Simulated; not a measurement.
# BeSb, PBE0: a self-consistent calculation at fixed positions

Program: an electronic-structure code (development build), plane waves with its own PAW datasets. The cell is a known structure type with other elements put in, then strained and with its atoms displaced. It was generated, and needn't be a real material.

## Input

Lengths are in Å, energies in eV and positions fractional. Keys for the starting density, mixing and convergence are left out.

```yaml
crystal:
  lattice:
    - [-0.018274, 2.720064, 2.684726]
    - [2.618932, 0.05394, 2.612513]
    - [2.683179, 2.712097, -0.010307]
  atoms:
    - { symbol: Be, position: [0.025697, 0.983802, 0.944361] }
    - { symbol: Sb, position: [0.229722, 0.223899, 0.226905] }
kpoints:
  mp_grid: { grid: [4, 4, 4], shift: [0, 0, 0] }
magnetization:
  spin_polarized: false
scf:
  occupations: { method: fermi_dirac }
hamiltonian:
  pseudopotentials: { kind: paw }
  xc: pbe0
basis:
  ecutwfc: 420
```

## Result

The hybrid ran on the mesh above. Its free energy and density were then corrected to a 6×6×6 mesh, by adding the change that a PBE run showed between the two meshes.

- Free energy: -6579.9001 eV per cell, -3289.9500 eV per atom (its zero depends on the PAW datasets)
- Valence electrons: 17
- k-points at the start of the run: 36
- Spin: not polarised

Electrons near each atom are the smooth valence density's integral over a sphere (radii in Å: Be 1.31, Sb 1.40). The spheres may overlap, only waves up to 11 Å⁻¹ are summed, and the values aren't ionic charges.

| Atom | Electrons |
|---|---|
| Be 1 | 2.34 |
| Sb 2 | 13.34 |

Long-wave Fourier components of the smooth valence density, as its integral over the cell times exp(-iG·r), in electrons:

| h k l | d, Å | Re | Im |
|---|---|---|---|
| 1 0 0 | 3.118 | 1.85 | -9.22 |
| 0 0 1 | 3.106 | 1.92 | -8.76 |
| 1 1 1 | 3.089 | -3.21 | 8.41 |
| 0 1 0 | 3.007 | 2.06 | -8.69 |
| 1 0 1 | 2.688 | -7.34 | -2.10 |
| 0 1 1 | 2.659 | -7.24 | -2.23 |
| 1 1 0 | 2.652 | -7.22 | -2.33 |
| 2 1 1 | 1.911 | 4.72 | 2.96 |
| 1 0 -1 | 1.908 | 5.54 | -0.12 |
| 1 1 2 | 1.907 | 4.54 | 2.98 |
| 1 -1 0 | 1.874 | 5.46 | -0.22 |
| 0 1 -1 | 1.866 | 5.30 | 0.11 |
| 1 2 1 | 1.849 | 4.36 | 2.99 |
| 2 1 2 | 1.631 | 2.79 | -3.41 |

This state isn't known to be the ground state.
